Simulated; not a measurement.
# O4Na2Mn2, a composed functional +U: a self-consistent calculation at fixed positions

Program: an electronic-structure code (development build), plane waves with its own PAW datasets. The cell is a slab in vacuum. It was generated, and needn't be a real material.

## Input

Lengths are in Å, energies in eV and positions fractional. Keys for the starting density, mixing and convergence are left out.

```yaml
crystal:
  lattice:
    - [4.68167, 0.0, 0.0]
    - [-0.061837, 2.785478, 0.0]
    - [0.0, 0.0, 21.90805782]
  atoms:
    - { symbol: O, position: [0.265993, 0.728301, 0.46318064] }
    - { symbol: O, position: [0.778743, 0.333428, 0.54188504] }
    - { symbol: Na, position: [0.290637, 0.297583, 0.53087347] }
    - { symbol: Na, position: [0.744252, 0.708192, 0.46495154] }
    - { symbol: Mn, position: [0.256257, 0.243266, 0.3936069], spin: 4.5 }
    - { symbol: Mn, position: [0.779342, 0.766404, 0.6102253], spin: 4.5 }
    - { symbol: O, position: [0.302473, 0.757052, 0.6120149] }
    - { symbol: O, position: [0.767831, 0.255522, 0.3879851] }
kpoints:
  mp_grid: { grid: [4, 6, 1], shift: [0.5, 0.5, 0.0] }
magnetization:
  spin_polarized: true
scf:
  occupations: { method: fermi_dirac }
hamiltonian:
  pseudopotentials: { kind: paw }
  xc: { exchange: r2scan, correlation: pbe }
  hubbard:
    projectors: all-electron-ortho-atomic
    sites: [{ species: Mn, l: d, u: 5.64, j: 0.9 }]
efield:
  axis: 3
  dipole_correction: true
  amplitude: 0.151
basis:
  ecutwfc: 500
```

## Result

- Free energy: -13053.5456 eV per cell, -1631.6932 eV per atom (its zero depends on the PAW datasets)
- Energy extrapolated to zero smearing: -13053.5179 eV per cell
- Valence electrons: 72
- k-points at the start of the run: 12
- Spin: collinear
- Total spin moment of the cell: about 8.0 μB

Electrons near each atom are the smooth valence density's integral over a sphere (radii in Å: O 0.95, Na 1.40, Mn 1.40). The spheres may overlap, only waves up to 11 Å⁻¹ are summed, and the values aren't ionic charges. The spin moments are the program's own, from other spheres that don't overlap.

| Atom | Electrons | Spin moment, μB |
|---|---|---|
| O 1 | 5.72 | -0.19 |
| O 2 | 5.70 | -0.23 |
| Na 3 | 9.03 | 0.00 |
| Na 4 | 8.92 | 0.00 |
| Mn 5 | 13.98 | 4.08 |
| Mn 6 | 14.07 | 3.91 |
| O 7 | 5.45 | -0.70 |
| O 8 | 5.47 | -0.64 |

Long-wave Fourier components of the smooth valence density, as the integral over the cell of the density times exp(-iG·r), in electrons:

| h k l | d, Å | Re | Im |
|---|---|---|---|
| 0 0 1 | 21.908 | -61.3 | 0.21 |
| 0 0 2 | 10.954 | 34.4 | -0.05 |
| 0 0 3 | 7.303 | -3.84 | -0.57 |
| 0 0 4 | 5.477 | -17.3 | 1.30 |
| 1 0 0 | 4.681 | -1.19 | 0.23 |
| 1 0 1 | 4.577 | -6.53 | 0.29 |
| 1 0 -1 | 4.577 | 9.10 | -0.17 |
| 0 0 5 | 4.382 | 22.1 | -1.64 |
| 1 0 2 | 4.304 | 10.5 | -1.15 |
| 1 0 -2 | 4.304 | -13.5 | -0.32 |
| 1 0 3 | 3.941 | -8.87 | 1.84 |
| 1 0 -3 | 3.941 | 12.4 | 0.83 |
| 0 0 6 | 3.651 | -12.5 | 1.25 |
| 1 0 4 | 3.558 | 2.34 | -1.89 |

This state isn't known to be the ground state.
